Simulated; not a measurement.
# N3O3, PBE: a self-consistent calculation at fixed positions

Program: an electronic-structure code (development build), plane waves with its own PAW datasets. The cell is a crystal's, with a point defect. It was generated, and needn't be a real material.

## Input

Lengths are in Å, energies in eV and positions fractional. Keys for the starting density, mixing and convergence are left out.

```yaml
crystal:
  lattice:
    - [4.17434, 2.398875, 0.976814]
    - [-4.194061, 2.452894, 0.926587]
    - [0.036921, -4.860696, 0.974279]
  atoms:
    - { symbol: "N", position: [0.507721, 0.518545, 0.016176] }
    - { symbol: "N", position: [0.004831, 0.502746, 0.507687] }
    - { symbol: "N", position: [0.504012, 0.000145, 0.496555] }
    - { symbol: O, position: [0.870657, 0.132737, 0.996536] }
    - { symbol: O, position: [0.002464, 0.885397, 0.142863] }
    - { symbol: O, position: [0.122358, 0.982491, 0.850968] }
kpoints:
  mp_grid: { grid: [7, 7, 7], shift: [0.0, 0.0, 0.0] }
magnetization:
  spin_polarized: false
scf:
  occupations: { method: fermi_dirac }
  lower_state_search: "off"
hamiltonian:
  pseudopotentials: { kind: paw }
  xc: pbe
basis:
  ecutwfc: 420
```

## Result

- Free energy: -2829.0841 eV per cell, -471.5140 eV per atom (its zero depends on the PAW datasets)
- Energy extrapolated to zero smearing: -2829.0088 eV per cell
- Valence electrons: 33
- k-points at the start of the run: 172
- Spin: not polarised

Electrons near each atom are the smooth valence density's integral over a sphere (radii in Å: N 1.02, O 0.95). The spheres may overlap, only waves up to 11 Å⁻¹ are summed, and the values aren't ionic charges.

| Atom | Electrons |
|---|---|
| N 1 | 4.13 |
| N 2 | 4.16 |
| N 3 | 4.12 |
| O 4 | 5.27 |
| O 5 | 5.27 |
| O 6 | 5.29 |

Long-wave Fourier components of the smooth valence density, as the integral over the cell of the density times exp(-iG·r), in electrons:

| h k l | d, Å | Re | Im |
|---|---|---|---|
| 0 1 -1 | 4.224 | 2.52 | -2.12 |
| 1 -1 0 | 4.184 | 2.59 | -1.74 |
| 1 0 -1 | 4.178 | 2.12 | 1.93 |
| 0 0 1 | 2.682 | 5.76 | -0.02 |
| 1 0 0 | 2.679 | 6.51 | 0.16 |
| 0 1 0 | 2.665 | 6.55 | 0.47 |
| 1 -2 1 | 2.432 | -4.30 | -0.67 |
| 1 1 -2 | 2.429 | -4.69 | 0.01 |
| 2 -1 -1 | 2.405 | -4.61 | 0.80 |
| 1 -1 1 | 2.274 | 9.53 | -0.04 |
| 1 1 -1 | 2.251 | 9.75 | -0.37 |
| 1 -1 -1 | 2.242 | 8.85 | 0.94 |
| 0 2 -2 | 2.112 | 2.33 | -6.46 |
| 2 -2 0 | 2.092 | 2.70 | -6.43 |

This state isn't known to be the ground state.
